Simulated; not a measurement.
# Ge6Co6Rb, PBE: a self-consistent calculation at fixed positions

Program: an electronic-structure code (development build), plane waves with its own PAW datasets. The cell is a known structure type with other elements put in, then strained and with its atoms displaced. It was generated, and needn't be a real material.

## Input

Lengths are in Å, energies in eV and positions fractional. Keys for the starting density, mixing and convergence are left out.

```yaml
crystal:
  lattice:
    - [5.150642, 0.039709, -0.058315]
    - [-2.540932, 4.632404, 0.022372]
    - [-0.089062, -0.011967, 7.852966]
  atoms:
    - { symbol: Ge, position: [0.378873, 0.640877, 0.997398] }
    - { symbol: Ge, position: [0.594951, 0.341094, 0.011877] }
    - { symbol: Co, position: [0.961322, 0.500977, 0.254044] }
    - { symbol: Co, position: [0.491088, 0.996617, 0.225634] }
    - { symbol: Co, position: [0.519851, 0.48299, 0.256727] }
    - { symbol: Co, position: [0.477351, 0.009979, 0.72573] }
    - { symbol: Co, position: [0.902641, 0.486692, 0.734713] }
    - { symbol: Co, position: [0.486473, 0.502741, 0.744013] }
    - { symbol: Ge, position: [0.061554, 0.024235, 0.350192] }
    - { symbol: Ge, position: [0.973336, 0.971973, 0.670094] }
    - { symbol: Rb, position: [0.956458, 0.046684, 0.989713] }
    - { symbol: Ge, position: [0.30673, 0.687363, 0.491134] }
    - { symbol: Ge, position: [0.645956, 0.312742, 0.490813] }
kpoints:
  mp_grid: { grid: [4, 4, 3], shift: [0.5, 0.0, 0.0] }
magnetization:
  spin_polarized: false
scf:
  occupations: { method: fermi_dirac }
  lower_state_search: "off"
hamiltonian:
  pseudopotentials: { kind: paw }
  xc: pbe
basis:
  ecutwfc: 420
```

## Result

- Free energy: -59790.1417 eV per cell, -4599.2417 eV per atom (its zero depends on the PAW datasets)
- Energy extrapolated to zero smearing: -59789.9569 eV per cell
- Valence electrons: 195
- k-points at the start of the run: 24
- Spin: not polarised

Electrons near each atom are the smooth valence density's integral over a sphere (radii in Å: Ge 1.40, Co 1.39, Rb 1.40). The spheres may overlap, only waves up to 11 Å⁻¹ are summed, and the values aren't ionic charges.

| Atom | Electrons |
|---|---|
| Ge 1 | 13.22 |
| Ge 2 | 13.51 |
| Co 3 | 16.88 |
| Co 4 | 16.89 |
| Co 5 | 17.25 |
| Co 6 | 16.88 |
| Co 7 | 16.96 |
| Co 8 | 17.08 |
| Ge 9 | 12.95 |
| Ge 10 | 13.05 |
| Rb 11 | 7.83 |
| Ge 12 | 13.07 |
| Ge 13 | 13.37 |

Long-wave Fourier components of the smooth valence density, as its integral over the cell times exp(-iG·r), in electrons:

| h k l | d, Å | Re | Im |
|---|---|---|---|
| 0 0 1 | 7.851 | -9.37 | -0.91 |
| 0 1 0 | 4.652 | -23.2 | -5.44 |
| 1 0 0 | 4.534 | -33.3 | 5.83 |
| 1 -1 0 | 4.477 | -14.5 | -18.1 |
| 0 1 -1 | 4.007 | -4.86 | -3.82 |
| 0 1 1 | 3.997 | -11.1 | -0.03 |
| 1 0 -1 | 3.963 | -7.80 | 1.84 |
| 0 0 2 | 3.926 | -43.2 | -7.31 |
| 1 -1 -1 | 3.920 | 7.90 | 3.55 |
| 1 0 1 | 3.891 | -17.9 | 3.07 |
| 1 -1 1 | 3.859 | 3.75 | 11.9 |
| 0 1 -2 | 3.004 | 2.01 | 5.12 |
| 1 0 -2 | 3.000 | -7.41 | -16.6 |
| 0 1 2 | 2.996 | 4.59 | -4.31 |

This state isn't known to be the ground state.
